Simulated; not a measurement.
# Sb2Mg2Cu2, a composed functional +U: a self-consistent calculation at fixed positions

Program: an electronic-structure code (development build), plane waves with its own PAW datasets. The cell is strained, with displaced atoms. It was generated, and needn't be a real material.

## Input

Lengths are in Å, energies in eV and positions fractional. Keys for the starting density, mixing and convergence are left out.

```yaml
crystal:
  lattice:
    - [-6.135787, 3.07521, 3.085984]
    - [3.070274, 0.011462, 3.079283]
    - [3.072996, 3.076675, 0.008739]
  atoms:
    - { symbol: Sb, position: [0.993639, 0.003509, 0.999231] }
    - { symbol: Sb, position: [0.498405, 0.489898, 0.502778] }
    - { symbol: Mg, position: [0.253469, 0.765387, 0.752121] }
    - { symbol: Mg, position: [0.752049, 0.249069, 0.247234] }
    - { symbol: Cu, position: [0.124625, 0.378651, 0.379686] }
    - { symbol: Cu, position: [0.631417, 0.885218, 0.878002] }
kpoints:
  mp_grid: { grid: [3, 5, 5], shift: [0.5, 0.5, 0.0] }
magnetization:
  spin_polarized: false
scf:
  occupations: { method: methfessel_paxton, width: 0.0533 }
  lower_state_search: "off"
hamiltonian:
  pseudopotentials: { kind: paw }
  xc:
    exchange: { pbe: { weight: 1.0, kappa: 1.152, mu: 0.2647 } }
    correlation: pbesol
  hubbard:
    projectors: all-electron-ortho-atomic
    sites: [{ species: Cu, l: d, u_eff: 4.62 }]
basis:
  ecutwfc: 420
```

## Result

- Free energy: -30255.1668 eV per cell, -5042.5278 eV per atom (its zero depends on the PAW datasets)
- Energy extrapolated to zero smearing: -30255.1668 eV per cell
- Valence electrons: 88
- k-points at the start of the run: 38
- Spin: not polarised

Electrons near each atom are the smooth valence density's integral over a sphere (radii in Å: Sb 1.40, Mg 1.40, Cu 1.40). The spheres may overlap, only waves up to 11 Å⁻¹ are summed, and the values aren't ionic charges.

| Atom | Electrons |
|---|---|
| Sb 1 | 13.29 |
| Sb 2 | 13.28 |
| Mg 3 | 8.96 |
| Mg 4 | 8.99 |
| Cu 5 | 18.79 |
| Cu 6 | 18.83 |

Eigenvalues of the Hubbard occupation matrices (for one spin):

- Cu 5 3d: 0.98 0.98 0.98 0.99 0.99
- Cu 6 3d: 0.98 0.98 0.98 0.99 0.99

Long-wave Fourier components of the smooth valence density, as the integral over the cell of the density times exp(-iG·r), in electrons:

| h k l | d, Å | Re | Im |
|---|---|---|---|
| 1 0 0 | 7.106 | 0.47 | 0.94 |
| 1 -1 -1 | 3.708 | -0.83 | 0.81 |
| 0 1 0 | 3.706 | 1.25 | -1.42 |
| 0 0 1 | 3.704 | 0.12 | 0.35 |
| 0 1 1 | 3.559 | 7.29 | 32.2 |
| 2 0 0 | 3.553 | 3.91 | -29.7 |
| 1 0 -1 | 3.545 | 4.92 | 32.2 |
| 1 -1 0 | 3.541 | 4.30 | 30.9 |
| 1 1 0 | 3.079 | 2.90 | 1.78 |
| 1 0 1 | 3.073 | 2.92 | 1.39 |
| 2 -1 -1 | 3.070 | 2.85 | -0.11 |
| 1 1 1 | 2.831 | 0.32 | 0.46 |
| 2 0 -1 | 2.819 | -1.06 | 1.29 |
| 2 -1 0 | 2.814 | -1.07 | 1.65 |

This state isn't known to be the ground state.
